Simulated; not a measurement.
# Lu6Sb2Ta, r2SCAN: a self-consistent calculation at fixed positions

Program: an electronic-structure code (development build), plane waves with its own PAW datasets. The cell is a known structure type with other elements put in, at an estimated volume. It was generated, and needn't be a real material.

## Input

Lengths are in Å, energies in eV and positions fractional. Keys for the starting density, mixing and convergence are left out.

```yaml
crystal:
  lattice:
    - [8.074064, 0.0, 0.0]
    - [-4.037032, 6.992347, 0.0]
    - [0.0, 0.0, 4.158966]
  atoms:
    - { symbol: Lu, position: [0.608, 0.0, 0.5] }
    - { symbol: Lu, position: [0.392, 0.392, 0.5] }
    - { symbol: Lu, position: [0.0, 0.608, 0.5] }
    - { symbol: Sb, position: [0.3333, 0.6667, 0.0] }
    - { symbol: Sb, position: [0.6667, 0.3333, 0.0] }
    - { symbol: Lu, position: [0.236, 0.0, 0.0] }
    - { symbol: Lu, position: [0.764, 0.764, 0.0] }
    - { symbol: Lu, position: [0.0, 0.236, 0.0] }
    - { symbol: Ta, position: [0.0, 0.0, 0.5] }
kpoints:
  mp_grid: { grid: [3, 3, 4], shift: [0.0, 0.0, 0.5] }
magnetization:
  spin_polarized: false
scf:
  occupations: { method: cold, width: 0.0208 }
  lower_state_search: "off"
hamiltonian:
  pseudopotentials: { kind: paw }
  xc: r2scan
basis:
  ecutwfc: 500
```

## Result

- Free energy: -111409.4868 eV per cell, -12378.8319 eV per atom (its zero depends on the PAW datasets)
- Energy extrapolated to zero smearing: -111409.4866 eV per cell
- Valence electrons: 193
- k-points at the start of the run: 8
- Spin: not polarised

Electrons near each atom are the smooth valence density's integral over a sphere (radii in Å: Lu 1.40, Sb 1.40, Ta 1.40). The spheres may overlap, only waves up to 11 Å⁻¹ are summed, and the values aren't ionic charges.

| Atom | Electrons |
|---|---|
| Lu 1 | 22.77 |
| Lu 2 | 22.77 |
| Lu 3 | 22.77 |
| Sb 4 | 13.30 |
| Sb 5 | 13.30 |
| Lu 6 | 23.01 |
| Lu 7 | 23.01 |
| Lu 8 | 23.01 |
| Ta 9 | 11.44 |

Long-wave Fourier components of the smooth valence density, as its integral over the cell times exp(-iG·r), in electrons:

| h k l | d, Å | Re | Im |
|---|---|---|---|
| 0 1 0 | 6.992 | 12.4 | 0.00 |
| 1 0 0 | 6.992 | 12.4 | 0.00 |
| 1 -1 0 | 6.992 | 12.4 | 0.00 |
| 0 0 1 | 4.159 | 13.3 | 0.00 |
| 1 1 0 | 4.037 | -11.9 | 8.16 |
| 1 -2 0 | 4.037 | -11.9 | 8.16 |
| 2 -1 0 | 4.037 | -11.9 | -8.16 |
| 0 1 1 | 3.575 | 14.5 | 0.00 |
| 0 1 -1 | 3.575 | 14.5 | 0.00 |
| 1 0 1 | 3.575 | 14.5 | 0.00 |
| 1 0 -1 | 3.575 | 14.5 | 0.00 |
| 1 -1 1 | 3.575 | 14.5 | 0.00 |
| 1 -1 -1 | 3.575 | 14.5 | 0.00 |
| 0 2 0 | 3.496 | 5.92 | 0.00 |

This state isn't known to be the ground state.
